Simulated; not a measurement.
# HgSi, r2SCAN: a self-consistent calculation at fixed positions

Program: an electronic-structure code (development build), plane waves with its own PAW datasets. The cell is a known structure type with other elements put in, at an estimated volume. It was generated, and needn't be a real material.

## Input

Lengths are in Å, energies in eV and positions fractional. Keys for the starting density, mixing and convergence are left out.

```yaml
crystal:
  lattice:
    - [3.083528, 0.0, 0.0]
    - [0.0, 3.083528, 0.0]
    - [0.0, 0.0, 3.77238]
  atoms:
    - { symbol: Hg, position: [0.0, 0.0, 0.0] }
    - { symbol: Si, position: [0.5, 0.5, 0.5] }
kpoints:
  mp_grid: { grid: [6, 6, 5], shift: [0.5, 0.5, 0.5] }
magnetization:
  spin_polarized: false
scf:
  occupations: { method: gaussian, width: 0.0468 }
  lower_state_search: "off"
hamiltonian:
  pseudopotentials: { kind: paw }
  xc: r2scan
basis:
  ecutwfc: 500
```

## Result

- Free energy: -14465.1349 eV per cell, -7232.5674 eV per atom (its zero depends on the PAW datasets)
- Energy extrapolated to zero smearing: -14465.1333 eV per cell
- Valence electrons: 24
- k-points at the start of the run: 18
- Spin: not polarised

Electrons near each atom are the smooth valence density's integral over a sphere (radii in Å: Hg 1.40, Si 1.40). The spheres may overlap, only waves up to 11 Å⁻¹ are summed, and the values aren't ionic charges.

| Atom | Electrons |
|---|---|
| Hg 1 | 18.73 |
| Si 2 | 3.08 |

Long-wave Fourier components of the smooth valence density, as its integral over the cell times exp(-iG·r), in electrons:

| h k l | d, Å | Re | Im |
|---|---|---|---|
| 0 0 1 | 3.772 | 12.9 | 0.00 |
| 0 1 0 | 3.083 | 11.7 | 0.00 |
| 1 0 0 | 3.083 | 11.7 | 0.00 |
| 0 1 1 | 2.387 | 10.3 | 0.00 |
| 0 1 -1 | 2.387 | 10.3 | 0.00 |
| 1 0 1 | 2.387 | 10.3 | 0.00 |
| 1 0 -1 | 2.387 | 10.3 | 0.00 |
| 1 1 0 | 2.180 | 8.95 | 0.00 |
| 1 -1 0 | 2.180 | 8.95 | 0.00 |
| 1 1 1 | 1.888 | 7.10 | 0.00 |
| 1 1 -1 | 1.888 | 7.10 | 0.00 |
| 1 -1 1 | 1.888 | 7.10 | 0.00 |
| 1 -1 -1 | 1.888 | 7.10 | 0.00 |
| 0 0 2 | 1.886 | 6.95 | 0.00 |

This state isn't known to be the ground state.
